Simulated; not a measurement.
# Al8DyCr4, PBE: a self-consistent calculation at fixed positions

Program: an electronic-structure code (development build), plane waves with its own PAW datasets. The cell is disordered. It was generated, and needn't be a real material.

## Input

Lengths are in Å, energies in eV and positions fractional. Keys for the starting density, mixing and convergence are left out.

```yaml
crystal:
  lattice:
    - [6.396883, -0.463604, 1.073507]
    - [0.723912, 5.346902, -0.477711]
    - [-0.520052, -0.716687, 6.534288]
  atoms:
    - { symbol: Al, position: [0.694607, 0.585922, 0.412564] }
    - { symbol: Al, position: [0.550078, 0.361569, 0.013569] }
    - { symbol: Al, position: [0.436501, 0.564361, 0.737034] }
    - { symbol: Al, position: [0.792839, 0.623778, 0.857127] }
    - { symbol: Dy, position: [0.114201, 0.614733, 0.136059] }
    - { symbol: Al, position: [0.909317, 0.173071, 0.946625] }
    - { symbol: Al, position: [0.104745, 0.363478, 0.686123] }
    - { symbol: Al, position: [0.052303, 0.824062, 0.65825] }
    - { symbol: Al, position: [0.374234, 0.864255, 0.441409] }
    - { symbol: Cr, position: [0.832149, 0.084947, 0.31435] }
    - { symbol: Cr, position: [0.377394, 0.318317, 0.371103] }
    - { symbol: Cr, position: [0.48721, 0.91088, 0.065761] }
    - { symbol: Cr, position: [0.655614, 0.010273, 0.68079] }
kpoints:
  mp_grid: { grid: [3, 4, 3], shift: [0.0, 0.0, 0.0] }
magnetization:
  spin_polarized: false
scf:
  occupations: { method: fermi_dirac }
  lower_state_search: "off"
hamiltonian:
  pseudopotentials: { kind: paw }
  xc: pbe
basis:
  ecutwfc: 420
```

## Result

- Free energy: -28406.0592 eV per cell, -2185.0815 eV per atom (its zero depends on the PAW datasets)
- Energy extrapolated to zero smearing: -28405.5049 eV per cell
- Valence electrons: 100
- k-points at the start of the run: 19
- Spin: not polarised

Electrons near each atom are the smooth valence density's integral over a sphere (radii in Å: Al 1.40, Dy 1.40, Cr 1.40). The spheres may overlap, only waves up to 11 Å⁻¹ are summed, and the values aren't ionic charges.

| Atom | Electrons |
|---|---|
| Al 1 | 2.22 |
| Al 2 | 2.45 |
| Al 3 | 2.44 |
| Al 4 | 2.50 |
| Dy 5 | 18.02 |
| Al 6 | 2.44 |
| Al 7 | 2.37 |
| Al 8 | 2.30 |
| Al 9 | 2.37 |
| Cr 10 | 12.99 |
| Cr 11 | 13.35 |
| Cr 12 | 13.26 |
| Cr 13 | 13.35 |

Long-wave Fourier components of the smooth valence density, as its integral over the cell times exp(-iG·r), in electrons:

| h k l | d, Å | Re | Im |
|---|---|---|---|
| 1 0 0 | 6.460 | -9.47 | 1.57 |
| 0 0 1 | 6.418 | 3.69 | -21.6 |
| 0 1 0 | 5.289 | 11.1 | 1.03 |
| 1 0 1 | 4.814 | -8.98 | -14.6 |
| 0 1 -1 | 4.583 | -2.66 | 10.6 |
| 1 0 -1 | 4.330 | 16.4 | -0.49 |
| 1 1 0 | 4.235 | -8.84 | 31.9 |
| 1 -1 0 | 3.963 | -19.8 | 20.0 |
| 1 -1 1 | 3.768 | -21.2 | 2.42 |
| 0 1 1 | 3.716 | -6.51 | 25.5 |
| 1 1 -1 | 3.708 | -18.1 | -2.41 |
| 1 1 1 | 3.383 | 4.21 | -13.3 |
| 2 0 0 | 3.230 | 4.02 | -2.20 |
| 0 0 2 | 3.209 | -8.28 | -10.1 |

This state isn't known to be the ground state.
